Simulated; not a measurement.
# Bi2O4IBe, PBE: a self-consistent calculation at fixed positions

Program: an electronic-structure code (development build), plane waves with its own PAW datasets. The cell is a known structure type with other elements put in, then strained and with its atoms displaced. It was generated, and needn't be a real material.

## Input

Lengths are in Å, energies in eV and positions fractional. Keys for the starting density, mixing and convergence are left out.

```yaml
crystal:
  lattice:
    - [3.806743, 0.022115, -0.040538]
    - [0.022115, 3.836459, -0.017827]
    - [-0.096015, -0.042223, 9.068782]
  atoms:
    - { symbol: Bi, position: [0.491586, 0.524137, 0.741232] }
    - { symbol: Bi, position: [0.492441, 0.470353, 0.270692] }
    - { symbol: O, position: [0.511468, 0.026812, 0.830576] }
    - { symbol: O, position: [0.980328, 0.540885, 0.851742] }
    - { symbol: O, position: [0.504005, 0.891943, 0.173557] }
    - { symbol: O, position: [0.000983, 0.513859, 0.171612] }
    - { symbol: I, position: [0.99259, 0.958652, 0.494052] }
    - { symbol: Be, position: [0.010473, 0.987165, 0.983964] }
kpoints:
  mp_grid: { grid: [5, 5, 2], shift: [0.5, 0.0, 0.0] }
magnetization:
  spin_polarized: false
scf:
  occupations: { method: fermi_dirac }
  lower_state_search: "off"
hamiltonian:
  pseudopotentials: { kind: paw }
  xc: pbe
basis:
  ecutwfc: 420
```

## Result

- Free energy: -34662.6183 eV per cell, -4332.8273 eV per atom (its zero depends on the PAW datasets)
- Energy extrapolated to zero smearing: -34662.5724 eV per cell
- Valence electrons: 73
- k-points at the start of the run: 26
- Spin: not polarised

Electrons near each atom are the smooth valence density's integral over a sphere (radii in Å: Bi 1.40, O 0.95, I 1.40, Be 1.31). The spheres may overlap, only waves up to 11 Å⁻¹ are summed, and the values aren't ionic charges.

| Atom | Electrons |
|---|---|
| Bi 1 | 13.01 |
| Bi 2 | 13.24 |
| O 3 | 5.70 |
| O 4 | 5.66 |
| O 5 | 5.73 |
| O 6 | 5.64 |
| I 7 | 15.14 |
| Be 8 | 0.97 |

Long-wave Fourier components of the smooth valence density, as its integral over the cell times exp(-iG·r), in electrons:

| h k l | d, Å | Re | Im |
|---|---|---|---|
| 0 0 1 | 9.067 | -5.02 | -0.87 |
| 0 0 2 | 4.534 | -17.5 | 3.58 |
| 0 1 0 | 3.836 | -7.69 | 6.90 |
| 1 0 0 | 3.806 | -6.56 | 0.64 |
| 0 1 -1 | 3.545 | -9.70 | -1.59 |
| 1 0 -1 | 3.536 | -7.92 | 0.89 |
| 0 1 1 | 3.521 | -9.96 | 0.11 |
| 1 0 1 | 3.483 | -9.08 | -0.68 |
| 0 0 3 | 3.022 | -23.1 | 0.81 |
| 1 0 -2 | 2.946 | 27.1 | 0.73 |
| 0 1 -2 | 2.942 | 21.4 | 0.95 |
| 0 1 2 | 2.915 | 26.3 | 1.28 |
| 1 0 2 | 2.885 | 25.1 | 0.93 |
| 1 1 0 | 2.717 | 7.04 | 3.19 |

This state isn't known to be the ground state.
